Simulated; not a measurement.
# PbF6Rb2, PBE: a self-consistent calculation at fixed positions

Program: an electronic-structure code (development build), plane waves with its own PAW datasets. The cell is a known structure type with other elements put in, then strained and with its atoms displaced. It was generated, and needn't be a real material.

## Input

Lengths are in Å, energies in eV and positions fractional. Keys for the starting density, mixing and convergence are left out.

```yaml
crystal:
  lattice:
    - [6.678677, 0.315789, -0.067672]
    - [-3.065857, 5.532994, 0.085758]
    - [-0.053237, 0.047166, 5.076137]
  atoms:
    - { symbol: Pb, position: [0.99602, 0.997944, 0.002221] }
    - { symbol: F, position: [0.295836, 0.146467, 0.221839] }
    - { symbol: F, position: [0.861196, 0.14909, 0.195028] }
    - { symbol: F, position: [0.855844, 0.708711, 0.238587] }
    - { symbol: F, position: [0.154149, 0.292841, 0.780823] }
    - { symbol: F, position: [0.127189, 0.835256, 0.78428] }
    - { symbol: F, position: [0.700562, 0.845738, 0.797037] }
    - { symbol: Rb, position: [0.32851, 0.668593, 0.302859] }
    - { symbol: Rb, position: [0.663951, 0.335424, 0.715348] }
kpoints:
  mp_grid: { grid: [3, 3, 4], shift: [0.5, 0.5, 0.0] }
magnetization:
  spin_polarized: false
scf:
  occupations: { method: fermi_dirac }
  lower_state_search: "off"
hamiltonian:
  pseudopotentials: { kind: paw }
  xc: pbe
basis:
  ecutwfc: 420
```

## Result

- Free energy: -23295.2442 eV per cell, -2588.3605 eV per atom (its zero depends on the PAW datasets)
- Energy extrapolated to zero smearing: -23295.2442 eV per cell
- Valence electrons: 74
- k-points at the start of the run: 19
- Spin: not polarised

Electrons near each atom are the smooth valence density's integral over a sphere (radii in Å: Pb 1.40, F 0.96, Rb 1.40). The spheres may overlap, only waves up to 11 Å⁻¹ are summed, and the values aren't ionic charges.

| Atom | Electrons |
|---|---|
| Pb 1 | 12.70 |
| F 2 | 6.68 |
| F 3 | 6.77 |
| F 4 | 6.71 |
| F 5 | 6.71 |
| F 6 | 6.71 |
| F 7 | 6.70 |
| Rb 8 | 7.42 |
| Rb 9 | 7.42 |

Long-wave Fourier components of the smooth valence density, as its integral over the cell times exp(-iG·r), in electrons:

| h k l | d, Å | Re | Im |
|---|---|---|---|
| 1 0 0 | 5.995 | 17.4 | 0.12 |
| 0 1 0 | 5.671 | 15.9 | 0.82 |
| 1 -1 0 | 5.514 | 17.1 | -0.44 |
| 0 0 1 | 5.075 | 15.4 | 0.01 |
| 1 0 -1 | 3.891 | 14.8 | 1.87 |
| 1 0 1 | 3.856 | 10.8 | 1.08 |
| 0 1 1 | 3.820 | 14.7 | -2.10 |
| 1 -1 -1 | 3.787 | 11.1 | 1.37 |
| 0 1 -1 | 3.745 | 12.2 | -0.01 |
| 1 -1 1 | 3.683 | 13.1 | 1.60 |
| 1 1 0 | 3.431 | 7.40 | 1.41 |
| 2 -1 0 | 3.327 | 7.86 | -0.04 |
| 1 -2 0 | 3.160 | 6.90 | 0.88 |
| 2 0 0 | 2.997 | -10.4 | 0.08 |

This state isn't known to be the ground state.
